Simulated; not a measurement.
# Cd2I4, PBE: a self-consistent calculation at fixed positions

Program: an electronic-structure code (development build), plane waves with its own PAW datasets. The cell is strained, with displaced atoms. It was generated, and needn't be a real material.

## Input

Lengths are in Å, energies in eV and positions fractional. Keys for the starting density, mixing and convergence are left out.

```yaml
crystal:
  lattice:
    - [4.26469, -0.062073, -0.059014]
    - [-2.186102, 3.716431, 0.114335]
    - [-0.190264, 0.315801, 13.604533]
  atoms:
    - { symbol: Cd, position: [0.329502, 0.686841, 0.005459] }
    - { symbol: Cd, position: [0.640949, 0.289452, 0.505373] }
    - { symbol: I, position: [0.380964, 0.693005, 0.362353] }
    - { symbol: I, position: [0.650879, 0.345039, 0.883611] }
    - { symbol: I, position: [0.982556, 0.003373, 0.620943] }
    - { symbol: I, position: [0.986347, 0.989319, 0.122102] }
kpoints:
  mp_grid: { grid: [5, 5, 2], shift: [0.5, 0.5, 0.0] }
magnetization:
  spin_polarized: false
scf:
  occupations: { method: fermi_dirac }
  lower_state_search: "off"
hamiltonian:
  pseudopotentials: { kind: paw }
  xc: pbe
basis:
  ecutwfc: 420
```

## Result

- Free energy: -46563.7295 eV per cell, -7760.6216 eV per atom (its zero depends on the PAW datasets)
- Energy extrapolated to zero smearing: -46563.7295 eV per cell
- Valence electrons: 108
- k-points at the start of the run: 26
- Spin: not polarised

Electrons near each atom are the smooth valence density's integral over a sphere (radii in Å: Cd 1.40, I 1.40). The spheres may overlap, only waves up to 11 Å⁻¹ are summed, and the values aren't ionic charges.

| Atom | Electrons |
|---|---|
| Cd 1 | 18.64 |
| Cd 2 | 18.58 |
| I 3 | 15.07 |
| I 4 | 15.12 |
| I 5 | 15.12 |
| I 6 | 15.12 |

Long-wave Fourier components of the smooth valence density, as its integral over the cell times exp(-iG·r), in electrons:

| h k l | d, Å | Re | Im |
|---|---|---|---|
| 0 0 1 | 13.590 | 1.49 | -1.66 |
| 0 0 2 | 6.795 | 36.8 | -2.62 |
| 0 0 3 | 4.530 | 3.39 | 3.97 |
| 1 -1 0 | 3.735 | -3.39 | 1.30 |
| 0 1 0 | 3.681 | 3.28 | 1.10 |
| 1 -1 -1 | 3.645 | -16.1 | 6.92 |
| 1 0 0 | 3.644 | -8.76 | 2.30 |
| 0 1 1 | 3.595 | 12.0 | 13.4 |
| 1 -1 1 | 3.559 | 14.7 | 8.08 |
| 1 0 -1 | 3.520 | 15.8 | -14.3 |
| 1 0 1 | 3.520 | -10.4 | -10.8 |
| 0 1 -1 | 3.513 | -20.5 | 15.8 |
| 0 0 4 | 3.397 | -15.0 | -7.00 |
| 1 -1 -2 | 3.339 | -18.0 | 25.7 |

This state isn't known to be the ground state.
